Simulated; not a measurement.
# Ca15O16, r2SCAN +U: a self-consistent calculation at fixed positions

Program: an electronic-structure code (development build), plane waves with its own PAW datasets. The cell is a crystal's, with a point defect. It was generated, and needn't be a real material.

## Input

Lengths are in Å, energies in eV and positions fractional. Keys for the starting density, mixing and convergence are left out.

```yaml
crystal:
  lattice:
    - [-4.82876719, 4.82876719, 4.82876719]
    - [4.82876719, -4.82876719, 4.82876719]
    - [4.82876719, 4.82876719, -4.82876719]
  atoms:
    - { symbol: Ca, position: [0.0, 0.25, 0.75] }
    - { symbol: Ca, position: [0.0, 0.5, 0.5] }
    - { symbol: Ca, position: [0.0, 0.75, 0.25] }
    - { symbol: Ca, position: [0.25, 0.0, 0.75] }
    - { symbol: Ca, position: [0.25, 0.25, 0.5] }
    - { symbol: Ca, position: [0.25, 0.5, 0.25] }
    - { symbol: Ca, position: [0.25, 0.75, 0.0] }
    - { symbol: Ca, position: [0.5, 0.0, 0.5] }
    - { symbol: Ca, position: [0.5, 0.25, 0.25] }
    - { symbol: Ca, position: [0.5, 0.5, 0.0] }
    - { symbol: Ca, position: [0.5, 0.75, 0.75] }
    - { symbol: Ca, position: [0.75, 0.0, 0.25] }
    - { symbol: Ca, position: [0.75, 0.25, 0.0] }
    - { symbol: Ca, position: [0.75, 0.5, 0.75] }
    - { symbol: Ca, position: [0.75, 0.75, 0.5] }
    - { symbol: O, position: [0.5, 0.5, 0.5] }
    - { symbol: O, position: [0.5, 0.75, 0.25] }
    - { symbol: O, position: [0.5, 0.0, 0.0] }
    - { symbol: O, position: [0.5, 0.25, 0.75] }
    - { symbol: O, position: [0.75, 0.5, 0.25] }
    - { symbol: O, position: [0.75, 0.75, 0.0] }
    - { symbol: O, position: [0.75, 0.0, 0.75] }
    - { symbol: O, position: [0.75, 0.25, 0.5] }
    - { symbol: O, position: [0.0, 0.5, 0.0] }
    - { symbol: O, position: [0.0, 0.75, 0.75] }
    - { symbol: O, position: [0.0, 0.0, 0.5] }
    - { symbol: O, position: [0.0, 0.25, 0.25] }
    - { symbol: O, position: [0.25, 0.5, 0.75] }
    - { symbol: O, position: [0.25, 0.75, 0.5] }
    - { symbol: O, position: [0.25, 0.0, 0.25] }
    - { symbol: O, position: [0.25, 0.25, 0.0] }
kpoints:
  mp_grid: { grid: [3, 3, 3], shift: [0.5, 0.5, 0.5] }
magnetization:
  spin_polarized: true
  initial_magnetization: 2.0
scf:
  occupations: { method: fermi_dirac, width: 0.0131 }
hamiltonian:
  pseudopotentials: { kind: paw }
  xc: r2scan
  hubbard:
    projectors: all-electron-ortho-atomic
    sites: [{ species: O, l: p, u_eff: 7.17 }]
basis:
  ecutwfc: 500
```

## Result

- Free energy: -36449.4056 eV per cell, -1175.7873 eV per atom (its zero depends on the PAW datasets)
- Energy extrapolated to zero smearing: -36449.4056 eV per cell
- Valence electrons: 246
- k-points at the start of the run: 14 (the crystal's symmetry wasn't imposed)
- Spin: collinear

Electrons near each atom are the smooth valence density's integral over a sphere (radii in Å: Ca 1.40, O 0.95). The spheres may overlap, only waves up to 11 Å⁻¹ are summed, and the values aren't ionic charges. The spin moments are the program's own, from other spheres that don't overlap.

| Atom | Electrons | Spin moment, μB |
|---|---|---|
| Ca 1 | 8.54 | 0.00 |
| Ca 2 | 8.57 | 0.00 |
| Ca 3 | 8.54 | 0.00 |
| Ca 4 | 8.54 | 0.00 |
| Ca 5 | 8.55 | 0.00 |
| Ca 6 | 8.54 | 0.00 |
| Ca 7 | 8.55 | 0.00 |
| Ca 8 | 8.57 | 0.00 |
| Ca 9 | 8.54 | 0.00 |
| Ca 10 | 8.52 | 0.03 |
| Ca 11 | 8.54 | 0.00 |
| Ca 12 | 8.54 | 0.00 |
| Ca 13 | 8.55 | 0.00 |
| Ca 14 | 8.54 | 0.00 |
| Ca 15 | 8.55 | 0.00 |
| O 16 | 5.79 | 0.00 |
| O 17 | 5.79 | 0.00 |
| O 18 | 5.79 | 0.00 |
| O 19 | 5.79 | 0.00 |
| O 20 | 5.79 | 0.00 |
| O 21 | 5.51 | 0.88 |
| O 22 | 5.75 | 0.01 |
| O 23 | 5.79 | 0.00 |
| O 24 | 5.79 | 0.00 |
| O 25 | 5.75 | 0.01 |
| O 26 | 5.79 | 0.00 |
| O 27 | 5.75 | 0.01 |
| O 28 | 5.79 | 0.00 |
| O 29 | 5.79 | 0.00 |
| O 30 | 5.75 | 0.01 |
| O 31 | 5.51 | 0.88 |

Long-wave Fourier components of the smooth valence density, as the integral over the cell of the density times exp(-iG·r), in electrons:

| h k l | d, Å | Re | Im |
|---|---|---|---|
| 0 0 1 | 6.829 | -9.10 | 0.00 |
| 0 1 0 | 6.829 | -8.22 | 0.00 |
| 0 1 -1 | 6.829 | -8.22 | 0.00 |
| 1 0 0 | 6.829 | -8.22 | 0.00 |
| 1 0 -1 | 6.829 | -8.22 | 0.00 |
| 1 -1 0 | 6.829 | -9.10 | 0.00 |
| 1 1 -1 | 4.829 | -6.52 | 0.00 |
| 1 -1 1 | 4.829 | -8.30 | 0.00 |
| 1 -1 -1 | 4.829 | -8.30 | 0.00 |
| 0 1 1 | 3.943 | -6.78 | 0.00 |
| 0 1 -2 | 3.943 | -6.78 | 0.00 |
| 0 2 -1 | 3.943 | -6.16 | 0.00 |
| 1 0 1 | 3.943 | -6.78 | 0.00 |
| 1 0 -2 | 3.943 | -6.78 | 0.00 |

This state isn't known to be the ground state.
